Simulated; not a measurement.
# Fe2Ge2Er, r2SCAN: a self-consistent calculation at fixed positions

Program: an electronic-structure code (development build), plane waves with its own PAW datasets. The cell is strained, with displaced atoms. It was generated, and needn't be a real material.

## Input

Lengths are in Å, energies in eV and positions fractional. Keys for the starting density, mixing and convergence are left out.

```yaml
crystal:
  lattice:
    - [-0.001327, 3.900145, -0.006485]
    - [3.907737, -0.001327, -0.000494]
    - [1.953859, 1.958, -5.180026]
  atoms:
    - { symbol: Fe, position: [0.780452, 0.299504, 0.501926] }
    - { symbol: Fe, position: [0.343386, 0.775731, 0.456911] }
    - { symbol: Ge, position: [0.323788, 0.329811, 0.254428] }
    - { symbol: Ge, position: [0.637696, 0.619631, 0.732659] }
    - { symbol: Er, position: [0.009247, 0.999806, 0.01903] }
kpoints:
  mp_grid: { grid: [5, 5, 4], shift: [0.0, 0.5, 0.0] }
magnetization:
  spin_polarized: true
scf:
  occupations: { method: fermi_dirac }
hamiltonian:
  pseudopotentials: { kind: paw }
  xc: r2scan
basis:
  ecutwfc: 500
```

## Result

- Free energy: -29677.3117 eV per cell, -5935.4623 eV per atom (its zero depends on the PAW datasets)
- Energy extrapolated to zero smearing: -29677.2478 eV per cell
- Valence electrons: 82
- k-points at the start of the run: 51
- Spin: collinear
- Total spin moment of the cell: about 7.2 μB

Electrons near each atom are the smooth valence density's integral over a sphere (radii in Å: Fe 1.40, Ge 1.40, Er 1.40). The spheres may overlap, only waves up to 11 Å⁻¹ are summed, and the values aren't ionic charges. The spin moments are the program's own, from other spheres that don't overlap.

| Atom | Electrons | Spin moment, μB |
|---|---|---|
| Fe 1 | 16.30 | 2.12 |
| Fe 2 | 16.19 | 2.18 |
| Ge 3 | 13.84 | -0.05 |
| Ge 4 | 13.66 | -0.04 |
| Er 5 | 19.92 | 2.90 |

Long-wave Fourier components of the smooth valence density, as its integral over the cell times exp(-iG·r), in electrons:

| h k l | d, Å | Re | Im |
|---|---|---|---|
| 0 0 1 | 5.176 | -11.0 | -5.94 |
| 0 1 1 | 3.656 | 5.75 | -5.69 |
| 0 1 0 | 3.656 | 1.29 | -1.63 |
| 1 0 1 | 3.654 | 0.40 | -5.99 |
| 1 0 0 | 3.646 | -0.30 | -0.47 |
| 1 -1 0 | 2.761 | 11.2 | 1.69 |
| 1 1 1 | 2.760 | 11.1 | 13.7 |
| 1 0 2 | 2.589 | 25.5 | -1.64 |
| 0 0 2 | 2.588 | 14.2 | 0.62 |
| 0 1 2 | 2.587 | 17.5 | -0.19 |
| 0 1 -1 | 2.586 | 26.2 | 3.85 |
| 1 0 -1 | 2.580 | 34.2 | -1.39 |
| 1 -1 1 | 2.439 | 32.0 | -2.62 |
| 1 1 2 | 2.438 | 33.1 | -9.56 |

This state isn't known to be the ground state. An open f shell has many self-consistent states, and a run often ends in a higher one.
